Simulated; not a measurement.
# LiCoO2, PBE: a self-consistent calculation at fixed positions

Program: an electronic-structure code (development build), plane waves with its own PAW datasets. The cell is strained, with displaced atoms. It was generated, and needn't be a real material.

## Input

Lengths are in Å, energies in eV and positions fractional. Keys for the starting density, mixing and convergence are left out.

```yaml
crystal:
  lattice:
    - [1.327249, 2.430923, 0.049328]
    - [-1.406938, 2.476931, 0.01958]
    - [0.07605, -1.569767, 4.640966]
  atoms:
    - { symbol: Li, position: [0.533722, 0.521811, 0.535069] }
    - { symbol: Co, position: [0.983991, 0.940832, 0.96618] }
    - { symbol: O, position: [0.282694, 0.173191, 0.714862] }
    - { symbol: O, position: [0.806704, 0.632984, 0.210689] }
kpoints:
  mp_grid: { grid: [8, 7, 4], shift: [0.0, 0.5, 0.0] }
magnetization:
  spin_polarized: false
scf:
  occupations: { method: fermi_dirac }
  lower_state_search: "off"
hamiltonian:
  pseudopotentials: { kind: paw }
  xc: pbe
basis:
  ecutwfc: 420
```

## Result

- Free energy: -6465.7645 eV per cell, -1616.4411 eV per atom (its zero depends on the PAW datasets)
- Energy extrapolated to zero smearing: -6465.7605 eV per cell
- Valence electrons: 32
- k-points at the start of the run: 114
- Spin: not polarised

Electrons near each atom are the smooth valence density's integral over a sphere (radii in Å: Li 1.40, Co 1.39, O 0.95). The spheres may overlap, only waves up to 11 Å⁻¹ are summed, and the values aren't ionic charges.

| Atom | Electrons |
|---|---|
| Li 1 | 4.84 |
| Co 2 | 17.56 |
| O 3 | 5.77 |
| O 4 | 5.65 |

Long-wave Fourier components of the smooth valence density, as its integral over the cell times exp(-iG·r), in electrons:

| h k l | d, Å | Re | Im |
|---|---|---|---|
| 0 0 1 | 4.662 | 12.2 | 3.65 |
| 1 1 -1 | 2.404 | 9.26 | 3.11 |
| 0 1 0 | 2.384 | 7.80 | 3.67 |
| 1 1 0 | 2.335 | 4.28 | 1.99 |
| 1 0 0 | 2.334 | 9.60 | 1.23 |
| 0 0 2 | 2.331 | 4.86 | 0.45 |
| 0 1 -1 | 2.292 | 5.56 | -0.79 |
| 1 0 -1 | 2.209 | 5.97 | 2.25 |
| 0 1 1 | 1.986 | 13.2 | 9.11 |
| 1 0 1 | 1.983 | 16.3 | 2.04 |
| 1 1 -2 | 1.981 | 16.8 | -0.24 |
| 1 1 1 | 1.871 | 5.56 | 6.34 |
| 0 1 -2 | 1.836 | 8.07 | -0.80 |
| 1 0 -2 | 1.772 | 6.43 | -2.69 |

This state isn't known to be the ground state.
